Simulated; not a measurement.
# Tm6Si2Mn6Ga4, PBE: a self-consistent calculation at fixed positions

Program: an electronic-structure code (development build), plane waves with its own PAW datasets. The cell is a slab in vacuum. It was generated, and needn't be a real material.

## Input

Lengths are in Å, energies in eV and positions fractional. Keys for the starting density, mixing and convergence are left out.

```yaml
crystal:
  lattice:
    - [6.792677, 0.0, 0.0]
    - [0.002898, -4.134129, 0.0]
    - [0.0, 0.0, 19.618132]
  atoms:
    - { symbol: Tm, position: [0.136884, 0.505671, 0.267671] }
    - { symbol: Tm, position: [0.638337, 0.505554, 0.562183] }
    - { symbol: Tm, position: [0.27375, 0.49539, 0.095385] }
    - { symbol: Tm, position: [0.791966, 0.493861, 0.38663] }
    - { symbol: Tm, position: [0.778516, 0.489854, 0.13832] }
    - { symbol: Tm, position: [0.288371, 0.482504, 0.433453] }
    - { symbol: Si, position: [0.567251, 0.5036, 0.259231] }
    - { symbol: Si, position: [0.051365, 0.497691, 0.560411] }
    - { symbol: Mn, position: [0.804493, 0.989866, 0.262961] }
    - { symbol: Mn, position: [0.311558, 0.009084, 0.564952] }
    - { symbol: Mn, position: [0.444157, 0.023365, 0.191162] }
    - { symbol: Mn, position: [0.944752, 0.989147, 0.497818] }
    - { symbol: Mn, position: [0.939649, 0.996266, 0.035965] }
    - { symbol: Mn, position: [0.445401, 0.024126, 0.336726] }
    - { symbol: Ga, position: [0.066574, 0.999916, 0.162774] }
    - { symbol: Ga, position: [0.559886, 0.982851, 0.462664] }
    - { symbol: Ga, position: [0.55845, 0.010014, 0.06995] }
    - { symbol: Ga, position: [0.05234, 0.017747, 0.367703] }
kpoints:
  mp_grid: { grid: [3, 4, 1], shift: [0.5, 0.5, 0.0] }
magnetization:
  spin_polarized: false
scf:
  occupations: { method: fermi_dirac }
  lower_state_search: "off"
hamiltonian:
  pseudopotentials: { kind: paw }
  xc: pbe
basis:
  ecutwfc: 420
```

## Result

- Free energy: -117258.2440 eV per cell, -6514.3469 eV per atom (its zero depends on the PAW datasets)
- Energy extrapolated to zero smearing: -117256.7922 eV per cell
- Valence electrons: 288
- k-points at the start of the run: 6
- Spin: not polarised

Electrons near each atom are the smooth valence density's integral over a sphere (radii in Å: Tm 1.40, Si 1.40, Mn 1.40, Ga 1.40). The spheres may overlap, only waves up to 11 Å⁻¹ are summed, and the values aren't ionic charges.

| Atom | Electrons |
|---|---|
| Tm 1 | 20.94 |
| Tm 2 | 20.89 |
| Tm 3 | 20.94 |
| Tm 4 | 20.99 |
| Tm 5 | 20.97 |
| Tm 6 | 20.96 |
| Si 7 | 3.39 |
| Si 8 | 3.21 |
| Mn 9 | 14.42 |
| Mn 10 | 14.16 |
| Mn 11 | 14.47 |
| Mn 12 | 14.38 |
| Mn 13 | 14.09 |
| Mn 14 | 14.36 |
| Ga 15 | 12.27 |
| Ga 16 | 12.28 |
| Ga 17 | 12.06 |
| Ga 18 | 12.32 |

Long-wave Fourier components of the smooth valence density, as its integral over the cell times exp(-iG·r), in electrons:

| h k l | d, Å | Re | Im |
|---|---|---|---|
| 0 0 1 | 19.618 | -52.3 | -139 |
| 0 0 2 | 9.809 | 33.4 | -30.3 |
| 1 0 0 | 6.793 | 0.65 | 0.78 |
| 0 0 3 | 6.539 | -31.7 | -28.5 |
| 1 0 1 | 6.419 | 8.85 | -15.4 |
| 1 0 -1 | 6.419 | 17.6 | 12.9 |
| 1 0 2 | 5.584 | -10.8 | 17.9 |
| 1 0 -2 | 5.584 | -15.5 | -6.38 |
| 0 0 4 | 4.904 | -19.8 | -31.9 |
| 1 0 3 | 4.711 | 8.92 | -2.64 |
| 1 0 -3 | 4.711 | 14.4 | 1.11 |
| 0 1 0 | 4.134 | 0.93 | -6.31 |
| 0 1 1 | 4.045 | 2.76 | 0.67 |
| 0 1 -1 | 4.045 | 12.8 | -0.75 |

This state isn't known to be the ground state.
